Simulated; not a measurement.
# Gd2Pb2Au2, r2SCAN: a self-consistent calculation at fixed positions

Program: an electronic-structure code (development build), plane waves with its own PAW datasets. The cell matches entry 1510160 of the Crystallography Open Database, at 1.050 times its volume per atom.

## Input

Lengths are in Å, energies in eV and positions fractional. Keys for the starting density, mixing and convergence are left out.

```yaml
crystal:
  lattice:
    - [0.0, 3.44277349, 3.44277349]
    - [3.44277349, 0.0, 3.44277349]
    - [6.88554697, 6.88554697, 0.0]
  atoms:
    - { symbol: Gd, position: [0.5, 0.5, 0.25], spin: 7.0 }
    - { symbol: Gd, position: [0.5, 0.5, 0.75], spin: -7.0 }
    - { symbol: Pb, position: [0.0, 0.0, 0.0] }
    - { symbol: Pb, position: [0.0, 0.0, 0.5] }
    - { symbol: Au, position: [0.25, 0.25, 0.125] }
    - { symbol: Au, position: [0.25, 0.25, 0.625] }
kpoints:
  mp_grid: { grid: [5, 5, 3], shift: [0.0, 0.0, 0.0] }
magnetization:
  spin_polarized: true
scf:
  occupations: { method: methfessel_paxton, width: 0.0711 }
hamiltonian:
  pseudopotentials: { kind: paw }
  xc: r2scan
basis:
  ecutwfc: 500
```

## Result

- Free energy: -68865.8462 eV per cell, -11477.6410 eV per atom (its zero depends on the PAW datasets)
- Energy extrapolated to zero smearing: -68865.8461 eV per cell
- Valence electrons: 102
- k-points at the start of the run: 24
- Spin: collinear
- Total spin moment of the cell: about 0.0 μB

Electrons near each atom are the smooth valence density's integral over a sphere (radii in Å: Gd 1.40, Pb 1.40, Au 1.40). The spheres may overlap, only waves up to 11 Å⁻¹ are summed, and the values aren't ionic charges. The spin moments are the program's own, from other spheres that don't overlap.

| Atom | Electrons | Spin moment, μB |
|---|---|---|
| Gd 1 | 15.64 | 7.09 |
| Gd 2 | 15.64 | -7.09 |
| Pb 3 | 12.13 | -0.01 |
| Pb 4 | 12.13 | 0.01 |
| Au 5 | 17.98 | -0.01 |
| Au 6 | 17.98 | 0.01 |

Long-wave Fourier components of the smooth valence density, as the integral over the cell of the density times exp(-iG·r), in electrons:

| h k l | d, Å | Re | Im |
|---|---|---|---|
| 1 0 0 | 3.975 | -6.13 | -28.7 |
| 0 1 0 | 3.975 | -6.13 | -28.7 |
| 1 1 2 | 3.975 | -6.13 | 28.7 |
| 0 0 2 | 3.975 | -6.13 | -28.7 |
| 1 0 2 | 3.443 | 14.0 | 0.00 |
| 1 1 0 | 3.443 | 14.0 | 0.00 |
| 0 1 2 | 3.443 | 14.0 | 0.00 |
| 1 2 2 | 2.434 | 47.1 | 0.00 |
| 1 -1 0 | 2.434 | 47.1 | 0.00 |
| 2 1 2 | 2.434 | 47.1 | 0.00 |
| 0 1 -2 | 2.434 | 47.1 | 0.00 |
| 1 0 -2 | 2.434 | 47.1 | 0.00 |
| 1 1 4 | 2.434 | 47.1 | 0.00 |
| 2 0 2 | 2.076 | -4.75 | 14.7 |

This state isn't known to be the ground state.
